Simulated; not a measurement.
# Pt4Eu4Ge4, r2SCAN: a self-consistent calculation at fixed positions

Program: an electronic-structure code (development build), plane waves with its own PAW datasets. The cell is strained, with displaced atoms. It was generated, and needn't be a real material.

## Input

Lengths are in Å, energies in eV and positions fractional. Keys for the starting density, mixing and convergence are left out.

```yaml
crystal:
  lattice:
    - [6.932847, 0.003836, -0.116794]
    - [0.003836, 6.620996, -0.049613]
    - [-0.116794, -0.049613, 6.808435]
  atoms:
    - { symbol: Pt, position: [0.420717, 0.42272, 0.415957] }
    - { symbol: Pt, position: [0.095924, 0.591573, 0.921231] }
    - { symbol: Pt, position: [0.91511, 0.088438, 0.591427] }
    - { symbol: Pt, position: [0.576243, 0.922456, 0.072443] }
    - { symbol: Eu, position: [0.125958, 0.135023, 0.119369] }
    - { symbol: Eu, position: [0.380189, 0.850382, 0.6427] }
    - { symbol: Eu, position: [0.630122, 0.364701, 0.874689] }
    - { symbol: Eu, position: [0.86088, 0.641621, 0.361666] }
    - { symbol: Ge, position: [0.822764, 0.828427, 0.83938] }
    - { symbol: Ge, position: [0.669527, 0.175868, 0.335584] }
    - { symbol: Ge, position: [0.33538, 0.668215, 0.165089] }
    - { symbol: Ge, position: [0.163289, 0.343141, 0.685273] }
kpoints:
  mp_grid: { grid: [3, 3, 3], shift: [0.5, 0.5, 0.5] }
magnetization:
  spin_polarized: false
scf:
  occupations: { method: gaussian, width: 0.0267 }
  lower_state_search: standard
hamiltonian:
  pseudopotentials: { kind: paw }
  xc: r2scan
basis:
  ecutwfc: 500
```

## Result

- Free energy: -102460.0822 eV per cell, -8538.3402 eV per atom (its zero depends on the PAW datasets)
- Energy extrapolated to zero smearing: -102460.0750 eV per cell
- Valence electrons: 196
- k-points at the start of the run: 14
- Spin: not polarised

Electrons near each atom are the smooth valence density's integral over a sphere (radii in Å: Pt 1.40, Eu 1.40, Ge 1.40). The spheres may overlap, only waves up to 11 Å⁻¹ are summed, and the values aren't ionic charges.

| Atom | Electrons |
|---|---|
| Pt 1 | 17.04 |
| Pt 2 | 17.15 |
| Pt 3 | 17.03 |
| Pt 4 | 17.09 |
| Eu 5 | 14.57 |
| Eu 6 | 14.60 |
| Eu 7 | 14.58 |
| Eu 8 | 14.58 |
| Ge 9 | 13.09 |
| Ge 10 | 13.09 |
| Ge 11 | 13.21 |
| Ge 12 | 13.11 |

Long-wave Fourier components of the smooth valence density, as its integral over the cell times exp(-iG·r), in electrons:

| h k l | d, Å | Re | Im |
|---|---|---|---|
| 1 0 0 | 6.930 | -2.83 | 1.04 |
| 0 0 1 | 6.805 | 5.41 | 2.49 |
| 0 1 0 | 6.620 | -1.97 | 1.80 |
| 1 0 -1 | 4.940 | -0.70 | -22.2 |
| 1 1 0 | 4.789 | 2.99 | 19.7 |
| 1 -1 0 | 4.785 | -0.90 | 24.2 |
| 0 1 -1 | 4.781 | 2.45 | 17.4 |
| 1 0 1 | 4.775 | 1.96 | 15.5 |
| 0 1 1 | 4.711 | 1.97 | 19.9 |
| 1 1 -1 | 3.981 | -17.0 | 4.67 |
| 1 -1 -1 | 3.938 | -9.95 | -2.37 |
| 1 -1 1 | 3.891 | -20.0 | 1.93 |
| 1 1 1 | 3.855 | -15.8 | -4.63 |
| 2 0 0 | 3.465 | 0.28 | -1.29 |

This state isn't known to be the ground state.
